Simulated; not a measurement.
# W2Se4, BLYP +U with spin-orbit coupling: a self-consistent calculation at fixed positions

Program: an electronic-structure code (development build), plane waves with its own PAW datasets. The cell is strained, with displaced atoms. It was generated, and needn't be a real material.

## Input

Lengths are in Å, energies in eV and positions fractional. Keys for the starting density, mixing and convergence are left out.

```yaml
crystal:
  lattice:
    - [1.657051, 2.910461, -0.02101]
    - [-1.544621, 2.84555, 0.011324]
    - [-0.127468, -0.022046, 13.182315]
  atoms:
    - { symbol: W, position: [0.332707, 0.328285, 0.243255], spin: 1, spin_axis: [-0.00967, -0.00167, 0.99995] }
    - { symbol: W, position: [0.656539, 0.694804, 0.747288], spin: 1, spin_axis: [-0.00967, -0.00167, 0.99995] }
    - { symbol: Se, position: [0.340513, 0.330115, 0.625552] }
    - { symbol: Se, position: [0.669712, 0.674415, 0.121829] }
    - { symbol: Se, position: [0.358919, 0.313613, 0.879828] }
    - { symbol: Se, position: [0.665525, 0.656747, 0.375731] }
kpoints:
  mp_grid: { grid: [6, 7, 2], shift: [0.0, 0.0, 0.5] }
magnetization:
  noncollinear: true
  spin_orbit: true
scf:
  occupations: { method: fermi_dirac }
hamiltonian:
  pseudopotentials: { kind: paw_fr }
  xc: blyp
  hubbard:
    projectors: all-electron-ortho-atomic
    sites: [{ species: W, l: d, u_eff: 0.63 }]
basis:
  ecutwfc: 420
```

## Result

- Free energy: -42789.5499 eV per cell, -7131.5916 eV per atom (its zero depends on the PAW datasets)
- Energy extrapolated to zero smearing: -42789.5495 eV per cell
- Valence electrons: 92
- k-points at the start of the run: 84
- Spin: spinor wavefunctions, with every site's spin moment under 0.01 μB

Electrons near each atom are the smooth valence density's integral over a sphere (radii in Å: W 1.40, Se 1.40). The spheres may overlap, only waves up to 11 Å⁻¹ are summed, and the values aren't ionic charges.

| Atom | Electrons |
|---|---|
| W 1 | 12.65 |
| W 2 | 12.68 |
| Se 3 | 15.40 |
| Se 4 | 15.40 |
| Se 5 | 15.23 |
| Se 6 | 15.21 |

Eigenvalues of the Hubbard occupation matrices (spin and orbital together):

- W 1 5d: 0.45 0.45 0.47 0.47 0.49 0.49 0.55 0.55 0.57 0.57
- W 2 5d: 0.45 0.45 0.47 0.47 0.49 0.49 0.55 0.55 0.58 0.58

Long-wave Fourier components of the smooth valence density, as its integral over the cell times exp(-iG·r), in electrons:

| h k l | d, Å | Re | Im |
|---|---|---|---|
| 0 0 1 | 13.180 | 0.88 | -0.02 |
| 0 0 2 | 6.590 | -22.5 | -1.44 |
| 0 0 3 | 4.393 | 0.65 | -0.03 |
| 0 0 4 | 3.295 | -29.9 | 2.76 |
| 1 1 0 | 2.876 | -28.5 | 0.66 |
| 1 0 0 | 2.844 | -30.0 | 1.02 |
| 1 1 -1 | 2.812 | 13.2 | 1.07 |
| 1 1 1 | 2.808 | -15.3 | 0.92 |
| 1 0 -1 | 2.791 | -13.7 | 1.86 |
| 1 0 1 | 2.770 | 12.1 | -1.50 |
| 0 1 0 | 2.750 | -24.8 | -0.38 |
| 0 1 1 | 2.700 | 14.3 | 1.47 |
| 0 1 -1 | 2.684 | -12.1 | -2.21 |
| 1 1 -2 | 2.639 | 5.55 | -1.93 |

This state isn't known to be the ground state.
